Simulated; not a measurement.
# Re4Y6, PBE with spin-orbit coupling: a self-consistent calculation at fixed positions

Program: an electronic-structure code (development build), plane waves with its own PAW datasets. The cell is a known structure type with other elements put in, at an estimated volume. It was generated, and needn't be a real material.

## Input

Lengths are in Å, energies in eV and positions fractional. Keys for the starting density, mixing and convergence are left out.

```yaml
crystal:
  lattice:
    - [7.78913, 0.0, 0.0]
    - [0.0, 7.78913, 0.0]
    - [0.0, 0.0, 3.776167]
  atoms:
    - { symbol: Re, position: [0.63399, 0.13399, 0.0] }
    - { symbol: Re, position: [0.86601, 0.63399, 0.0] }
    - { symbol: Re, position: [0.36601, 0.86601, 0.0] }
    - { symbol: Re, position: [0.13399, 0.36601, 0.0] }
    - { symbol: "Y", position: [0.0, 0.0, 0.0] }
    - { symbol: "Y", position: [0.5, 0.5, 0.0] }
    - { symbol: "Y", position: [0.16226, 0.66226, 0.5] }
    - { symbol: "Y", position: [0.33774, 0.16226, 0.5] }
    - { symbol: "Y", position: [0.83774, 0.33774, 0.5] }
    - { symbol: "Y", position: [0.66226, 0.83774, 0.5] }
kpoints:
  mp_grid: { grid: [3, 3, 5], shift: [0.0, 0.0, 0.5] }
magnetization:
  noncollinear: true
  spin_orbit: true
scf:
  occupations: { method: fermi_dirac }
hamiltonian:
  pseudopotentials: { kind: paw_fr }
  xc: pbe
basis:
  ecutwfc: 420
```

## Result

- Free energy: -66672.4263 eV per cell, -6667.2426 eV per atom (its zero depends on the PAW datasets)
- Energy extrapolated to zero smearing: -66672.2260 eV per cell
- Valence electrons: 126
- k-points at the start of the run: 9
- Spin: spinor wavefunctions, with every site's spin moment under 0.01 μB

Electrons near each atom are the smooth valence density's integral over a sphere (radii in Å: Re 1.40, Y 1.40). The spheres may overlap, only waves up to 11 Å⁻¹ are summed, and the values aren't ionic charges.

| Atom | Electrons |
|---|---|
| Re 1 | 13.57 |
| Re 2 | 13.57 |
| Re 3 | 13.57 |
| Re 4 | 13.57 |
| Y 5 | 8.99 |
| Y 6 | 8.99 |
| Y 7 | 9.08 |
| Y 8 | 9.08 |
| Y 9 | 9.08 |
| Y 10 | 9.08 |

Long-wave Fourier components of the smooth valence density, as its integral over the cell times exp(-iG·r), in electrons:

| h k l | d, Å | Re | Im |
|---|---|---|---|
| 1 1 0 | 5.508 | -14.5 | 0.00 |
| 1 -1 0 | 5.508 | -14.5 | 0.00 |
| 0 2 0 | 3.895 | -3.62 | 0.00 |
| 2 0 0 | 3.895 | -3.62 | 0.00 |
| 0 0 1 | 3.776 | 27.5 | 0.00 |
| 1 2 0 | 3.483 | 9.45 | 0.00 |
| 1 -2 0 | 3.483 | -9.45 | 0.00 |
| 2 1 0 | 3.483 | -9.45 | 0.00 |
| 2 -1 0 | 3.483 | 9.45 | 0.00 |
| 1 1 1 | 3.115 | 1.98 | 0.00 |
| 1 1 -1 | 3.115 | 1.98 | 0.00 |
| 1 -1 1 | 3.115 | 1.98 | 0.00 |
| 1 -1 -1 | 3.115 | 1.98 | 0.00 |
| 2 2 0 | 2.754 | 13.5 | 0.00 |

This state isn't known to be the ground state.
